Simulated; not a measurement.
# O4Mo2, r2SCAN +U with spin-orbit coupling: a self-consistent calculation at fixed positions

Program: an electronic-structure code (development build), plane waves with its own PAW datasets. The cell is a known structure type with other elements put in, then strained and with its atoms displaced. It was generated, and needn't be a real material.

## Input

Lengths are in Å, energies in eV and positions fractional. Keys for the starting density, mixing and convergence are left out.

```yaml
crystal:
  lattice:
    - [2.69396, 0.003897, 0.004722]
    - [1.340109, -4.743601, 0.003862]
    - [-0.00742, 0.001338, -4.222985]
  atoms:
    - { symbol: O, position: [0.458982, 0.09294, 0.895325] }
    - { symbol: O, position: [0.496041, 0.861052, 0.318003] }
    - { symbol: O, position: [0.315928, 0.413101, 0.202505] }
    - { symbol: O, position: [0.68205, 0.631883, 0.708317] }
    - { symbol: Mo, position: [0.065474, 0.834585, 0.965538], spin: 2, spin_axis: [-0.00176, 0.00032, -1.0] }
    - { symbol: Mo, position: [0.936304, 0.166373, 0.50966], spin: -2, spin_axis: [-0.00176, 0.00032, -1.0] }
kpoints:
  mp_grid: { grid: [7, 4, 4], shift: [0.5, 0.5, 0.5] }
magnetization:
  noncollinear: true
  spin_orbit: true
scf:
  occupations: { method: fermi_dirac }
hamiltonian:
  pseudopotentials: { kind: paw_fr }
  xc: r2scan
  hubbard:
    projectors: all-electron-ortho-atomic
    sites: [{ species: Mo, l: d, u_eff: 3.08 }]
basis:
  ecutwfc: 500
```

## Result

- Free energy: -12185.5929 eV per cell, -2030.9322 eV per atom (its zero depends on the PAW datasets)
- Energy extrapolated to zero smearing: -12185.5805 eV per cell
- Valence electrons: 52
- k-points at the start of the run: 112
- Spin: spinor wavefunctions
- Total spin moment of the cell: about (0.0, 0.0, 0.0) μB

Electrons near each atom are the smooth valence density's integral over a sphere (radii in Å: O 0.95, Mo 1.40). The spheres may overlap, only waves up to 11 Å⁻¹ are summed, and the values aren't ionic charges. The spin moments are the program's own, under a smooth weight round each atom that overlaps its neighbours', so an atom can show some of a neighbour's spin and they needn't add up to the total.

| Atom | Electrons | Spin moment (x, y, z), μB |
|---|---|---|
| O 1 | 6.04 | 0.00, 0.00, 0.00 |
| O 2 | 5.91 | 0.00, 0.00, 0.00 |
| O 3 | 5.63 | 0.00, 0.00, 0.01 |
| O 4 | 5.79 | 0.00, 0.00, 0.00 |
| Mo 5 | 14.22 | 0.00, 0.00, -0.03 |
| Mo 6 | 13.01 | 0.00, 0.00, 0.06 |

Eigenvalues of the Hubbard occupation matrices (spin and orbital together):

- Mo 5 4d: 0.33 0.33 0.35 0.35 0.37 0.37 0.48 0.52 0.59 0.59
- Mo 6 4d: 0.26 0.27 0.29 0.29 0.32 0.32 0.64 0.65 0.73 0.79

Long-wave Fourier components of the smooth valence density, as the integral over the cell of the density times exp(-iG·r), in electrons:

| h k l | d, Å | Re | Im |
|---|---|---|---|
| 0 1 0 | 4.745 | 10.3 | 2.25 |
| 0 0 1 | 4.223 | 1.84 | 1.19 |
| 0 1 -1 | 3.156 | 3.36 | 6.89 |
| 0 1 1 | 3.154 | -0.61 | 10.1 |
| 1 0 0 | 2.594 | 0.83 | -1.18 |
| 1 1 0 | 2.590 | 2.11 | -1.76 |
| 0 2 0 | 2.373 | -3.35 | -0.18 |
| 1 0 -1 | 2.213 | 3.86 | -8.75 |
| 1 1 -1 | 2.211 | -4.21 | 9.58 |
| 1 0 1 | 2.207 | -6.58 | -3.94 |
| 1 1 1 | 2.204 | 1.13 | 10.0 |
| 0 0 2 | 2.111 | 2.16 | 3.64 |
| 0 2 -1 | 2.069 | -7.89 | 7.14 |
| 0 2 1 | 2.068 | 11.6 | 5.23 |

This state isn't known to be the ground state.
